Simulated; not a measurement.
# Ti2YCl6Na, HSE06: a self-consistent calculation at fixed positions

Program: an electronic-structure code (development build), plane waves with its own PAW datasets. The cell is a known structure type with other elements put in, at an estimated volume. It was generated, and needn't be a real material.

## Input

Lengths are in Å, energies in eV and positions fractional. Keys for the starting density, mixing and convergence are left out.

```yaml
crystal:
  lattice:
    - [0.0, 5.013323, 5.013323]
    - [5.013323, 0.0, 5.013323]
    - [5.013323, 5.013323, 0.0]
  atoms:
    - { symbol: Ti, position: [0.25, 0.25, 0.25] }
    - { symbol: Ti, position: [0.75, 0.75, 0.75] }
    - { symbol: "Y", position: [0.0, 0.0, 0.0] }
    - { symbol: Cl, position: [0.7561, 0.2439, 0.2439] }
    - { symbol: Cl, position: [0.2439, 0.7561, 0.2439] }
    - { symbol: Cl, position: [0.2439, 0.7561, 0.7561] }
    - { symbol: Cl, position: [0.7561, 0.2439, 0.7561] }
    - { symbol: Cl, position: [0.2439, 0.2439, 0.7561] }
    - { symbol: Cl, position: [0.7561, 0.7561, 0.2439] }
    - { symbol: Na, position: [0.5, 0.5, 0.5] }
kpoints:
  mp_grid: { grid: [2, 2, 2], shift: [0, 0, 0] }
magnetization:
  spin_polarized: false
scf:
  occupations: { method: fermi_dirac }
hamiltonian:
  pseudopotentials: { kind: paw }
  xc: hse06
basis:
  ecutwfc: 420
```

## Result

The hybrid ran on the mesh above. Its free energy and density were then corrected to a 3×3×3 mesh, by adding the change that a PBE run showed between the two meshes.

- Free energy: -16822.8518 eV per cell, -1682.2852 eV per atom (its zero depends on the PAW datasets)
- Valence electrons: 86
- k-points at the start of the run: 3
- Spin: not polarised

Electrons near each atom are the smooth valence density's integral over a sphere (radii in Å: Ti 1.40, Y 1.40, Cl 1.28, Na 1.40). The spheres may overlap, only waves up to 11 Å⁻¹ are summed, and the values aren't ionic charges.

| Atom | Electrons |
|---|---|
| Ti 1 | 10.39 |
| Ti 2 | 10.39 |
| Y 3 | 9.24 |
| Cl 4 | 6.32 |
| Cl 5 | 6.32 |
| Cl 6 | 6.32 |
| Cl 7 | 6.32 |
| Cl 8 | 6.32 |
| Cl 9 | 6.32 |
| Na 10 | 8.51 |

Long-wave Fourier components of the smooth valence density, as its integral over the cell times exp(-iG·r), in electrons:

| h k l | d, Å | Re | Im |
|---|---|---|---|
| 0 0 1 | 5.789 | 1.89 | 0.00 |
| 0 1 0 | 5.789 | 1.89 | 0.00 |
| 1 0 0 | 5.789 | 1.89 | 0.00 |
| 1 1 1 | 5.789 | 1.89 | 0.00 |
| 0 1 1 | 5.013 | 7.67 | 0.00 |
| 1 0 1 | 5.013 | 7.67 | 0.00 |
| 1 1 0 | 5.013 | 7.67 | 0.00 |
| 0 1 -1 | 3.545 | 20.9 | 0.00 |
| 1 0 -1 | 3.545 | 20.9 | 0.00 |
| 1 1 2 | 3.545 | 20.9 | 0.00 |
| 1 2 1 | 3.545 | 20.9 | 0.00 |
| 1 -1 0 | 3.545 | 20.9 | 0.00 |
| 2 1 1 | 3.545 | 20.9 | 0.00 |
| 0 1 2 | 3.023 | -1.67 | 0.00 |

This state isn't known to be the ground state.
